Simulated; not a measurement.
# F4Au4O4H4, r2SCAN: a self-consistent calculation at fixed positions

Program: an electronic-structure code (development build), plane waves with its own PAW datasets. The cell is a known structure type with other elements put in, at an estimated volume. It was generated, and needn't be a real material.

## Input

Lengths are in Å, energies in eV and positions fractional. Keys for the starting density, mixing and convergence are left out.

```yaml
crystal:
  lattice:
    - [5.517222, 0.0, 0.0]
    - [0.0, 6.63607, 0.0]
    - [-2.054944, 0.0, 4.864741]
  atoms:
    - { symbol: F, position: [0.3721, 0.38357, 0.7381] }
    - { symbol: F, position: [0.1279, 0.88357, 0.2619] }
    - { symbol: F, position: [0.6279, 0.61643, 0.2619] }
    - { symbol: F, position: [0.8721, 0.11643, 0.7381] }
    - { symbol: Au, position: [0.25725, 0.1225, 0.99112] }
    - { symbol: Au, position: [0.24275, 0.6225, 0.00888] }
    - { symbol: Au, position: [0.74275, 0.8775, 0.00888] }
    - { symbol: Au, position: [0.75725, 0.3775, 0.99112] }
    - { symbol: O, position: [0.1611, 0.36452, 0.1783] }
    - { symbol: O, position: [0.3389, 0.86452, 0.8217] }
    - { symbol: O, position: [0.8389, 0.63548, 0.8217] }
    - { symbol: O, position: [0.6611, 0.13548, 0.1783] }
    - { symbol: H, position: [0.208722, 0.370302, 0.383113] }
    - { symbol: H, position: [0.291278, 0.870302, 0.616887] }
    - { symbol: H, position: [0.791278, 0.629698, 0.616887] }
    - { symbol: H, position: [0.708722, 0.129698, 0.383113] }
kpoints:
  mp_grid: { grid: [4, 3, 4], shift: [0.5, 0.5, 0.5] }
magnetization:
  spin_polarized: false
scf:
  occupations: { method: fermi_dirac }
  lower_state_search: "off"
hamiltonian:
  pseudopotentials: { kind: paw }
  xc: r2scan
basis:
  ecutwfc: 500
```

## Result

- Free energy: -58216.7435 eV per cell, -3638.5465 eV per atom (its zero depends on the PAW datasets)
- Energy extrapolated to zero smearing: -58216.6321 eV per cell
- Valence electrons: 132
- k-points at the start of the run: 16
- Spin: not polarised

Electrons near each atom are the smooth valence density's integral over a sphere (radii in Å: F 0.96, Au 1.40, O 0.95, H 0.66). The spheres may overlap, only waves up to 11 Å⁻¹ are summed, and the values aren't ionic charges.

| Atom | Electrons |
|---|---|
| F 1 | 6.75 |
| F 2 | 6.75 |
| F 3 | 6.75 |
| F 4 | 6.75 |
| Au 5 | 18.13 |
| Au 6 | 18.13 |
| Au 7 | 18.13 |
| Au 8 | 18.13 |
| O 9 | 5.90 |
| O 10 | 5.90 |
| O 11 | 5.90 |
| O 12 | 5.90 |
| H 13 | 0.94 |
| H 14 | 0.94 |
| H 15 | 0.94 |
| H 16 | 0.94 |

Long-wave Fourier components of the smooth valence density, as its integral over the cell times exp(-iG·r), in electrons:

| h k l | d, Å | Re | Im |
|---|---|---|---|
| 0 0 1 | 4.865 | 67.1 | 0.00 |
| 1 1 0 | 4.035 | 3.31 | 0.00 |
| 1 -1 0 | 4.035 | 3.31 | 0.00 |
| 0 1 1 | 3.923 | 3.65 | 0.00 |
| 0 1 -1 | 3.923 | -3.65 | 0.00 |
| 1 1 -1 | 3.722 | -5.68 | 0.00 |
| 1 -1 -1 | 3.722 | -5.68 | 0.00 |
| 0 2 0 | 3.318 | 1.49 | 0.00 |
| 1 2 0 | 2.778 | -12.8 | 0.00 |
| 1 -2 0 | 2.778 | 12.8 | 0.00 |
| 0 2 1 | 2.741 | 0.34 | 0.00 |
| 0 2 -1 | 2.741 | 0.34 | 0.00 |
| 2 0 -1 | 2.730 | -9.79 | 0.00 |
| 1 1 1 | 2.720 | -4.96 | 0.00 |

This state isn't known to be the ground state.
